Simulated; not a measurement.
# SrSnHGa, HSE06 with spin-orbit coupling: a self-consistent calculation at fixed positions

Program: an electronic-structure code (development build), plane waves with its own PAW datasets. The cell is strained, with displaced atoms. It was generated, and needn't be a real material.

## Input

Lengths are in Å, energies in eV and positions fractional. Keys for the starting density, mixing and convergence are left out.

```yaml
crystal:
  lattice:
    - [4.408924, -0.004085, -0.01292]
    - [-2.208, 3.841243, 0.018843]
    - [-0.014961, 0.016557, 5.135099]
  atoms:
    - { symbol: Sr, position: [0.947887, 0.017589, 0.052911] }
    - { symbol: Sn, position: [0.377161, 0.678958, 0.455616] }
    - { symbol: H, position: [0.672393, 0.375071, 0.925305] }
    - { symbol: Ga, position: [0.695836, 0.343122, 0.585272] }
kpoints:
  mp_grid: { grid: [3, 3, 2], shift: [0, 0, 0] }
magnetization:
  noncollinear: true
  spin_orbit: true
scf:
  occupations: { method: cold, width: 0.0127 }
hamiltonian:
  pseudopotentials: { kind: paw_fr }
  xc: hse06
basis:
  ecutwfc: 420
```

## Result

The hybrid ran on the mesh above. Its free energy and density were then corrected to a 5×5×4 mesh, by adding the change that a PBE run showed between the two meshes.

- Free energy: -13372.6884 eV per cell, -3343.1721 eV per atom (its zero depends on the PAW datasets)
- Valence electrons: 38
- k-points at the start of the run: 10
- Spin: spinor wavefunctions, with every site's spin moment under 0.01 μB

Electrons near each atom are the smooth valence density's integral over a sphere (radii in Å: Sr 1.40, Sn 1.40, H 0.66, Ga 1.40). The spheres may overlap, only waves up to 11 Å⁻¹ are summed, and the values aren't ionic charges.

| Atom | Electrons |
|---|---|
| Sr 1 | 8.03 |
| Sn 2 | 12.47 |
| H 3 | 0.66 |
| Ga 4 | 12.14 |

Long-wave Fourier components of the smooth valence density, as its integral over the cell times exp(-iG·r), in electrons:

| h k l | d, Å | Re | Im |
|---|---|---|---|
| 0 0 1 | 5.135 | -13.0 | 0.61 |
| 0 1 0 | 3.839 | -4.70 | -0.80 |
| 1 -1 0 | 3.826 | -4.28 | 2.94 |
| 1 0 0 | 3.820 | -5.34 | 5.35 |
| 0 1 1 | 3.084 | 18.0 | -4.96 |
| 1 -1 -1 | 3.080 | 4.24 | 3.58 |
| 1 0 -1 | 3.068 | 18.1 | 1.61 |
| 0 1 -1 | 3.065 | 5.68 | 1.77 |
| 1 0 1 | 3.062 | 6.43 | -1.36 |
| 1 -1 1 | 3.056 | 18.0 | -3.55 |
| 0 0 2 | 2.567 | 13.2 | -5.39 |
| 1 -2 0 | 2.215 | 16.3 | 0.61 |
| 1 1 0 | 2.212 | 16.1 | -3.39 |
| 2 -1 0 | 2.204 | 14.9 | -2.82 |

This state isn't known to be the ground state.
